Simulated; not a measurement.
# Li2Bi2F12, a composed functional: a self-consistent calculation at fixed positions

Program: an electronic-structure code (development build), plane waves with its own PAW datasets. The cell is a slab in vacuum. It was generated, and needn't be a real material.

## Input

Lengths are in Å, energies in eV and positions fractional. Keys for the starting density, mixing and convergence are left out.

```yaml
crystal:
  lattice:
    - [5.458992, 0.0, 0.0]
    - [-2.344918, -4.726238, 0.0]
    - [0.0, 0.0, 20.4845]
  atoms:
    - { symbol: Li, position: [0.434952, 0.614165, 0.04375] }
    - { symbol: Li, position: [0.195821, 0.937798, 0.258844] }
    - { symbol: Bi, position: [0.801967, 0.213785, 0.149186] }
    - { symbol: Bi, position: [0.560234, 0.610729, 0.368734] }
    - { symbol: F, position: [0.255558, 0.869351, 0.029579] }
    - { symbol: F, position: [0.967028, 0.233743, 0.241678] }
    - { symbol: F, position: [0.074787, 0.667927, 0.15134] }
    - { symbol: F, position: [0.806137, 0.015318, 0.365898] }
    - { symbol: F, position: [0.082774, 0.20269, 0.110877] }
    - { symbol: F, position: [0.876221, 0.588355, 0.325698] }
    - { symbol: F, position: [0.679773, 0.316198, 0.063553] }
    - { symbol: F, position: [0.449703, 0.663944, 0.280852] }
    - { symbol: F, position: [0.608755, 0.876696, 0.133867] }
    - { symbol: F, position: [0.363971, 0.230456, 0.356262] }
    - { symbol: F, position: [0.540718, 0.298241, 0.190303] }
    - { symbol: F, position: [0.295306, 0.684619, 0.407901] }
kpoints:
  mp_grid: { grid: [4, 4, 1], shift: [0.5, 0.0, 0.0] }
magnetization:
  spin_polarized: false
scf:
  occupations: { method: fermi_dirac, width: 0.0366 }
  lower_state_search: "off"
hamiltonian:
  pseudopotentials: { kind: paw }
  xc:
    exchange: { pbe: { weight: 1.0, kappa: 0.82, mu: 0.2125 } }
    correlation: pbe
basis:
  ecutwfc: 420
```

## Result

- Free energy: -34863.6725 eV per cell, -2178.9795 eV per atom (its zero depends on the PAW datasets)
- Energy extrapolated to zero smearing: -34863.6444 eV per cell
- Valence electrons: 120
- k-points at the start of the run: 8
- Spin: not polarised

Electrons near each atom are the smooth valence density's integral over a sphere (radii in Å: Li 1.40, Bi 1.40, F 0.96). The spheres may overlap, only waves up to 11 Å⁻¹ are summed, and the values aren't ionic charges.

| Atom | Electrons |
|---|---|
| Li 1 | 2.43 |
| Li 2 | 2.26 |
| Bi 3 | 14.77 |
| Bi 4 | 13.87 |
| F 5 | 6.52 |
| F 6 | 6.68 |
| F 7 | 6.64 |
| F 8 | 6.69 |
| F 9 | 6.87 |
| F 10 | 6.69 |
| F 11 | 6.69 |
| F 12 | 6.73 |
| F 13 | 7.03 |
| F 14 | 6.79 |
| F 15 | 6.76 |
| F 16 | 6.76 |

Long-wave Fourier components of the smooth valence density, as the integral over the cell of the density times exp(-iG·r), in electrons:

| h k l | d, Å | Re | Im |
|---|---|---|---|
| 0 0 1 | 20.485 | 12.4 | -86.7 |
| 0 0 2 | 10.242 | -18.1 | -5.50 |
| 0 0 3 | 6.828 | 9.05 | -29.9 |
| 0 0 4 | 5.121 | -37.2 | -8.14 |
| 1 0 0 | 4.890 | -9.61 | 9.24 |
| 1 0 1 | 4.756 | 19.1 | 8.19 |
| 1 0 -1 | 4.756 | -2.53 | -1.66 |
| 0 1 0 | 4.726 | -5.78 | -3.26 |
| 0 1 1 | 4.605 | 4.22 | -8.36 |
| 0 1 -1 | 4.605 | 15.2 | -20.4 |
| 1 -1 0 | 4.558 | -8.27 | 12.2 |
| 1 -1 1 | 4.450 | -7.60 | -2.61 |
| 1 -1 -1 | 4.450 | -30.2 | -7.85 |
| 1 0 2 | 4.413 | 4.16 | -23.5 |

This state isn't known to be the ground state.
